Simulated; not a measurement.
# Y2Rh4, PBE: a self-consistent calculation at fixed positions

Program: an electronic-structure code (development build), plane waves with its own PAW datasets. The cell is a known structure type with other elements put in, then strained and with its atoms displaced. It was generated, and needn't be a real material.

## Input

Lengths are in Å, energies in eV and positions fractional. Keys for the starting density, mixing and convergence are left out.

```yaml
crystal:
  lattice:
    - [-0.012152, 3.634299, 3.619551]
    - [3.607603, -0.001906, 3.609305]
    - [3.60541, 3.621861, 0.000286]
  atoms:
    - { symbol: "Y", position: [0.014206, 0.994245, 0.988134] }
    - { symbol: "Y", position: [0.256348, 0.279167, 0.222126] }
    - { symbol: Rh, position: [0.596697, 0.666157, 0.636938] }
    - { symbol: Rh, position: [0.152258, 0.611304, 0.63324] }
    - { symbol: Rh, position: [0.621189, 0.659138, 0.130154] }
    - { symbol: Rh, position: [0.629701, 0.138485, 0.63387] }
kpoints:
  mp_grid: { grid: [4, 4, 4], shift: [0.5, 0.5, 0.0] }
magnetization:
  spin_polarized: false
scf:
  occupations: { method: gaussian, width: 0.0261 }
  lower_state_search: "off"
hamiltonian:
  pseudopotentials: { kind: paw }
  xc: pbe
basis:
  ecutwfc: 420
```

## Result

- Free energy: -33311.8535 eV per cell, -5551.9756 eV per atom (its zero depends on the PAW datasets)
- Energy extrapolated to zero smearing: -33311.8531 eV per cell
- Valence electrons: 90
- k-points at the start of the run: 32
- Spin: not polarised

Electrons near each atom are the smooth valence density's integral over a sphere (radii in Å: Y 1.40, Rh 1.40). The spheres may overlap, only waves up to 11 Å⁻¹ are summed, and the values aren't ionic charges.

| Atom | Electrons |
|---|---|
| Y 1 | 9.18 |
| Y 2 | 9.18 |
| Rh 3 | 16.73 |
| Rh 4 | 16.74 |
| Rh 5 | 16.71 |
| Rh 6 | 16.72 |

Long-wave Fourier components of the smooth valence density, as its integral over the cell times exp(-iG·r), in electrons:

| h k l | d, Å | Re | Im |
|---|---|---|---|
| 1 0 0 | 4.192 | -15.1 | 7.69 |
| 0 1 0 | 4.176 | -9.53 | 14.2 |
| 1 1 1 | 4.173 | -14.4 | -7.54 |
| 0 0 1 | 4.173 | -8.82 | 13.6 |
| 1 0 1 | 3.629 | 3.10 | -1.16 |
| 1 1 0 | 3.614 | -0.72 | 1.22 |
| 0 1 1 | 3.613 | 1.07 | 0.95 |
| 1 -1 0 | 2.565 | 7.63 | 8.01 |
| 2 1 1 | 2.565 | 8.53 | -1.72 |
| 1 0 -1 | 2.559 | 8.07 | 1.51 |
| 0 1 -1 | 2.557 | 8.09 | -0.13 |
| 1 1 2 | 2.555 | 8.56 | 1.63 |
| 1 2 1 | 2.552 | 8.51 | 0.97 |
| 2 0 1 | 2.191 | 14.5 | 11.8 |

This state isn't known to be the ground state.
